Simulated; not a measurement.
# Ni2O8S2PbF6Zn, PBE: a self-consistent calculation at fixed positions

Program: an electronic-structure code (development build), plane waves with its own PAW datasets. The cell is a stack of two films. It was generated, and needn't be a real material.

## Input

Lengths are in Å, energies in eV and positions fractional. Keys for the starting density, mixing and convergence are left out.

```yaml
crystal:
  lattice:
    - [4.865119, -0.029889, -0.00669]
    - [-2.166078, -4.47232, -0.059252]
    - [-0.014887, 0.148209, 10.809914]
  atoms:
    - { symbol: Ni, position: [0.080219, 0.570579, 0.065846] }
    - { symbol: Ni, position: [0.045859, 0.52382, 0.32737] }
    - { symbol: O, position: [0.820759, 0.791591, 0.061778] }
    - { symbol: O, position: [0.280701, 0.266284, 0.307955] }
    - { symbol: O, position: [0.295153, 0.273843, 0.081919] }
    - { symbol: O, position: [0.761731, 0.759373, 0.324513] }
    - { symbol: S, position: [0.668789, 0.876104, 0.454276] }
    - { symbol: S, position: [0.39122, 0.16917, 0.202605] }
    - { symbol: O, position: [0.791547, 0.258489, 0.438472] }
    - { symbol: O, position: [0.259259, 0.797768, 0.194097] }
    - { symbol: O, position: [0.763341, 0.300612, 0.196546] }
    - { symbol: O, position: [0.320453, 0.770361, 0.449306] }
    - { symbol: Pb, position: [0.900858, 0.802918, 0.874132] }
    - { symbol: F, position: [0.689164, 0.026405, 0.925082] }
    - { symbol: F, position: [0.2058, 0.116403, 0.766693] }
    - { symbol: F, position: [0.75016, 0.205369, 0.597463] }
    - { symbol: F, position: [0.097385, 0.567572, 0.821059] }
    - { symbol: F, position: [0.252102, 0.743747, 0.551313] }
    - { symbol: F, position: [0.625751, 0.659875, 0.694028] }
    - { symbol: Zn, position: [0.208355, 0.381118, 0.64177] }
kpoints:
  mp_grid: { grid: [4, 4, 2], shift: [0.0, 0.5, 0.0] }
magnetization:
  spin_polarized: false
scf:
  occupations: { method: fermi_dirac }
  lower_state_search: "off"
hamiltonian:
  pseudopotentials: { kind: paw }
  xc: pbe
basis:
  ecutwfc: 420
```

## Result

- Free energy: -38070.7110 eV per cell, -1903.5355 eV per atom (its zero depends on the PAW datasets)
- Energy extrapolated to zero smearing: -38070.5706 eV per cell
- Valence electrons: 164
- k-points at the start of the run: 16
- Spin: not polarised

Electrons near each atom are the smooth valence density's integral over a sphere (radii in Å: Ni 1.38, O 0.95, S 1.32, Pb 1.40, F 0.96, Zn 1.40). The spheres may overlap, only waves up to 11 Å⁻¹ are summed, and the values aren't ionic charges.

| Atom | Electrons |
|---|---|
| Ni 1 | 17.95 |
| Ni 2 | 18.41 |
| O 3 | 5.50 |
| O 4 | 6.01 |
| O 5 | 5.79 |
| O 6 | 5.66 |
| S 7 | 7.08 |
| S 8 | 8.64 |
| O 9 | 5.70 |
| O 10 | 5.83 |
| O 11 | 5.76 |
| O 12 | 6.76 |
| Pb 13 | 12.66 |
| F 14 | 6.75 |
| F 15 | 6.76 |
| F 16 | 6.71 |
| F 17 | 6.77 |
| F 18 | 7.40 |
| F 19 | 6.69 |
| Zn 20 | 11.46 |

Long-wave Fourier components of the smooth valence density, as its integral over the cell times exp(-iG·r), in electrons:

| h k l | d, Å | Re | Im |
|---|---|---|---|
| 0 0 1 | 10.807 | 0.43 | -13.3 |
| 0 0 2 | 5.403 | -5.65 | -0.74 |
| 0 1 0 | 4.484 | -24.8 | 13.7 |
| 1 0 0 | 4.391 | 33.6 | -13.0 |
| 0 1 -1 | 4.183 | 4.19 | -4.31 |
| 1 -1 0 | 4.157 | -25.4 | 10.4 |
| 0 1 1 | 4.102 | 1.74 | 22.5 |
| 1 0 -1 | 4.089 | 18.0 | 8.68 |
| 1 0 1 | 4.048 | 9.29 | -3.95 |
| 1 -1 1 | 3.896 | 1.35 | 9.55 |
| 1 -1 -1 | 3.865 | 16.5 | -39.1 |
| 0 0 3 | 3.602 | 12.1 | -5.89 |
| 0 1 -2 | 3.498 | 20.8 | 1.33 |
| 1 0 -2 | 3.432 | 14.0 | -1.65 |

This state isn't known to be the ground state.
